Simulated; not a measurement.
# O10Mo2V2, r2SCAN: a self-consistent calculation at fixed positions

Program: an electronic-structure code (development build), plane waves with its own PAW datasets. The cell is disordered. It was generated, and needn't be a real material.

## Input

Lengths are in Å, energies in eV and positions fractional. Keys for the starting density, mixing and convergence are left out.

```yaml
crystal:
  lattice:
    - [5.599413, -1.699137, -0.656997]
    - [0.087085, 6.326979, 0.811814]
    - [0.157756, 0.044318, 5.548077]
  atoms:
    - { symbol: O, position: [0.918346, 0.761084, 0.748328] }
    - { symbol: O, position: [0.90113, 0.754516, 0.234259] }
    - { symbol: O, position: [0.068527, 0.621533, 0.03] }
    - { symbol: O, position: [0.342145, 0.580576, 0.343156] }
    - { symbol: O, position: [0.479462, 0.35521, 0.566638] }
    - { symbol: O, position: [0.255687, 0.275523, 0.120504] }
    - { symbol: O, position: [0.153199, 0.941639, 0.025034] }
    - { symbol: O, position: [0.434328, 0.139431, 0.869656] }
    - { symbol: O, position: [0.042233, 0.543763, 0.493967] }
    - { symbol: O, position: [0.675105, 0.659264, 0.493325] }
    - { symbol: Mo, position: [0.721746, 0.308466, 0.21567] }
    - { symbol: Mo, position: [0.495617, 0.669347, 0.906202] }
    - { symbol: V, position: [0.908669, 0.166574, 0.75425] }
    - { symbol: V, position: [0.273435, 0.955187, 0.480837] }
kpoints:
  mp_grid: { grid: [3, 3, 4], shift: [0.0, 0.0, 0.0] }
magnetization:
  spin_polarized: false
scf:
  occupations: { method: cold, width: 0.0925 }
  lower_state_search: "off"
hamiltonian:
  pseudopotentials: { kind: paw }
  xc: r2scan
basis:
  ecutwfc: 500
```

## Result

- Free energy: -21407.2169 eV per cell, -1529.0869 eV per atom (its zero depends on the PAW datasets)
- Energy extrapolated to zero smearing: -21407.2145 eV per cell
- Valence electrons: 114
- k-points at the start of the run: 19
- Spin: not polarised

Electrons near each atom are the smooth valence density's integral over a sphere (radii in Å: O 0.95, Mo 1.40, V 1.40). The spheres may overlap, only waves up to 11 Å⁻¹ are summed, and the values aren't ionic charges.

| Atom | Electrons |
|---|---|
| O 1 | 5.31 |
| O 2 | 5.28 |
| O 3 | 5.29 |
| O 4 | 5.25 |
| O 5 | 5.29 |
| O 6 | 5.31 |
| O 7 | 5.29 |
| O 8 | 5.32 |
| O 9 | 5.32 |
| O 10 | 5.27 |
| Mo 11 | 11.86 |
| Mo 12 | 11.79 |
| V 13 | 11.30 |
| V 14 | 11.28 |

Long-wave Fourier components of the smooth valence density, as its integral over the cell times exp(-iG·r), in electrons:

| h k l | d, Å | Re | Im |
|---|---|---|---|
| 0 1 0 | 6.069 | -5.72 | 4.28 |
| 1 0 0 | 5.633 | 0.74 | -4.45 |
| 0 0 1 | 5.492 | 1.20 | 0.44 |
| 1 -1 0 | 4.861 | 1.16 | -14.1 |
| 0 1 1 | 4.330 | 0.78 | 8.78 |
| 1 0 -1 | 4.035 | 3.95 | -0.28 |
| 1 -1 -1 | 3.914 | 13.3 | -1.05 |
| 0 1 -1 | 3.856 | 2.28 | -11.9 |
| 1 0 1 | 3.837 | -1.61 | 0.82 |
| 1 1 0 | 3.651 | 11.1 | -4.59 |
| 1 -1 1 | 3.416 | -8.30 | 12.0 |
| 1 1 1 | 3.094 | 6.19 | 3.22 |
| 1 -2 0 | 3.051 | -2.70 | -20.4 |
| 0 2 0 | 3.035 | -13.9 | -13.2 |

This state isn't known to be the ground state.
